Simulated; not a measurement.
# O9Ta2Na2Ge3, PBE: a self-consistent calculation at fixed positions

Program: an electronic-structure code (development build), plane waves with its own PAW datasets. The cell is a known structure type with other elements put in, at an estimated volume. It was generated, and needn't be a real material.

## Input

Lengths are in Å, energies in eV and positions fractional. Keys for the starting density, mixing and convergence are left out.

```yaml
crystal:
  lattice:
    - [2.749348, 4.762011, 0.0]
    - [-2.749348, 4.762011, 0.0]
    - [-2.749348, 1.587334, 7.5682]
  atoms:
    - { symbol: O, position: [0.1574, 0.0548, 0.312] }
    - { symbol: O, position: [0.7878, 0.8454, 0.312] }
    - { symbol: O, position: [0.3668, 0.4758, 0.312] }
    - { symbol: O, position: [0.2122, 0.9452, 0.688] }
    - { symbol: O, position: [0.6332, 0.1546, 0.688] }
    - { symbol: O, position: [0.8426, 0.5242, 0.688] }
    - { symbol: O, position: [0.2617, 0.7383, 0.0] }
    - { symbol: O, position: [0.0, 0.2617, 0.0] }
    - { symbol: O, position: [0.7383, 0.0, 0.0] }
    - { symbol: Ta, position: [0.06481, 0.87038, 0.19443] }
    - { symbol: Ta, position: [0.93519, 0.12962, 0.80557] }
    - { symbol: Na, position: [0.202, 0.596, 0.606] }
    - { symbol: Na, position: [0.798, 0.404, 0.394] }
    - { symbol: Ge, position: [0.36845, 0.2631, 0.10535] }
    - { symbol: Ge, position: [0.63155, 0.7369, 0.89465] }
    - { symbol: Ge, position: [0.5, 0.0, 0.5] }
kpoints:
  mp_grid: { grid: [4, 4, 3], shift: [0.0, 0.0, 0.5] }
magnetization:
  spin_polarized: false
scf:
  occupations: { method: fermi_dirac }
  lower_state_search: "off"
hamiltonian:
  pseudopotentials: { kind: paw }
  xc: pbe
basis:
  ecutwfc: 420
```

## Result

- Free energy: -40833.2726 eV per cell, -2552.0795 eV per atom (its zero depends on the PAW datasets)
- Energy extrapolated to zero smearing: -40833.2724 eV per cell
- Valence electrons: 140
- k-points at the start of the run: 17
- Spin: not polarised

Electrons near each atom are the smooth valence density's integral over a sphere (radii in Å: O 0.95, Ta 1.40, Na 1.40, Ge 1.40). The spheres may overlap, only waves up to 11 Å⁻¹ are summed, and the values aren't ionic charges.

| Atom | Electrons |
|---|---|
| O 1 | 5.77 |
| O 2 | 5.77 |
| O 3 | 5.77 |
| O 4 | 5.77 |
| O 5 | 5.77 |
| O 6 | 5.77 |
| O 7 | 5.80 |
| O 8 | 5.80 |
| O 9 | 5.80 |
| Ta 10 | 12.63 |
| Ta 11 | 12.63 |
| Na 12 | 8.48 |
| Na 13 | 8.48 |
| Ge 14 | 12.67 |
| Ge 15 | 12.67 |
| Ge 16 | 12.64 |

Long-wave Fourier components of the smooth valence density, as its integral over the cell times exp(-iG·r), in electrons:

| h k l | d, Å | Re | Im |
|---|---|---|---|
| 0 0 1 | 7.568 | 6.10 | 0.00 |
| 1 0 0 | 4.661 | 0.33 | 0.00 |
| 0 1 1 | 4.661 | 0.33 | 0.00 |
| 1 1 0 | 4.661 | 0.33 | 0.00 |
| 1 0 -1 | 4.391 | 19.4 | 0.00 |
| 0 1 0 | 4.391 | 19.4 | 0.00 |
| 1 1 1 | 4.391 | 19.4 | 0.00 |
| 0 0 2 | 3.784 | 0.50 | 0.00 |
| 1 0 1 | 3.648 | -7.90 | 0.00 |
| 0 1 2 | 3.648 | -7.90 | 0.00 |
| 1 1 -1 | 3.648 | -7.90 | 0.00 |
| 1 0 -2 | 3.286 | 7.61 | 0.00 |
| 1 1 2 | 3.286 | 7.61 | 0.00 |
| 0 1 -1 | 3.286 | 7.61 | 0.00 |

This state isn't known to be the ground state.
